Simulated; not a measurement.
# TbN, r2SCAN: a self-consistent calculation at fixed positions

Program: an electronic-structure code (development build), plane waves with its own PAW datasets. The cell is a known structure type with other elements put in, at an estimated volume. It was generated, and needn't be a real material.

## Input

Lengths are in Å, energies in eV and positions fractional. Keys for the starting density, mixing and convergence are left out.

```yaml
crystal:
  lattice:
    - [0.0, 2.500156, 2.500156]
    - [2.500156, 0.0, 2.500156]
    - [2.500156, 2.500156, 0.0]
  atoms:
    - { symbol: Tb, position: [0.0, 0.0, 0.0] }
    - { symbol: "N", position: [0.5, 0.5, 0.5] }
kpoints:
  mp_grid: { grid: [6, 6, 6], shift: [0.0, 0.0, 0.0] }
magnetization:
  spin_polarized: false
scf:
  occupations: { method: fermi_dirac }
  lower_state_search: standard
hamiltonian:
  pseudopotentials: { kind: paw }
  xc: r2scan
basis:
  ecutwfc: 500
```

## Result

- Free energy: -10339.5098 eV per cell, -5169.7549 eV per atom (its zero depends on the PAW datasets)
- Energy extrapolated to zero smearing: -10339.5036 eV per cell
- Valence electrons: 24
- k-points at the start of the run: 112 (the crystal's symmetry wasn't imposed)
- Spin: not polarised

Electrons near each atom are the smooth valence density's integral over a sphere (radii in Å: Tb 1.40, N 1.02). The spheres may overlap, only waves up to 11 Å⁻¹ are summed, and the values aren't ionic charges.

| Atom | Electrons |
|---|---|
| Tb 1 | 16.83 |
| N 2 | 4.80 |

Long-wave Fourier components of the smooth valence density, as its integral over the cell times exp(-iG·r), in electrons:

| h k l | d, Å | Re | Im |
|---|---|---|---|
| 0 0 1 | 2.887 | 7.81 | 0.00 |
| 0 1 0 | 2.887 | 7.81 | 0.00 |
| 1 0 0 | 2.887 | 7.81 | 0.00 |
| 1 1 1 | 2.887 | 7.81 | 0.00 |
| 0 1 1 | 2.500 | 12.8 | 0.00 |
| 1 0 1 | 2.500 | 12.8 | 0.00 |
| 1 1 0 | 2.500 | 12.8 | 0.00 |
| 1 2 1 | 1.768 | 7.84 | 0.00 |
| 2 1 1 | 1.768 | 7.84 | 0.00 |
| 0 1 -1 | 1.768 | 7.84 | 0.00 |
| 1 0 -1 | 1.768 | 7.84 | 0.00 |
| 1 1 2 | 1.768 | 7.84 | 0.00 |
| 1 -1 0 | 1.768 | 7.84 | 0.00 |
| 0 1 2 | 1.508 | 3.72 | 0.00 |

This state isn't known to be the ground state.
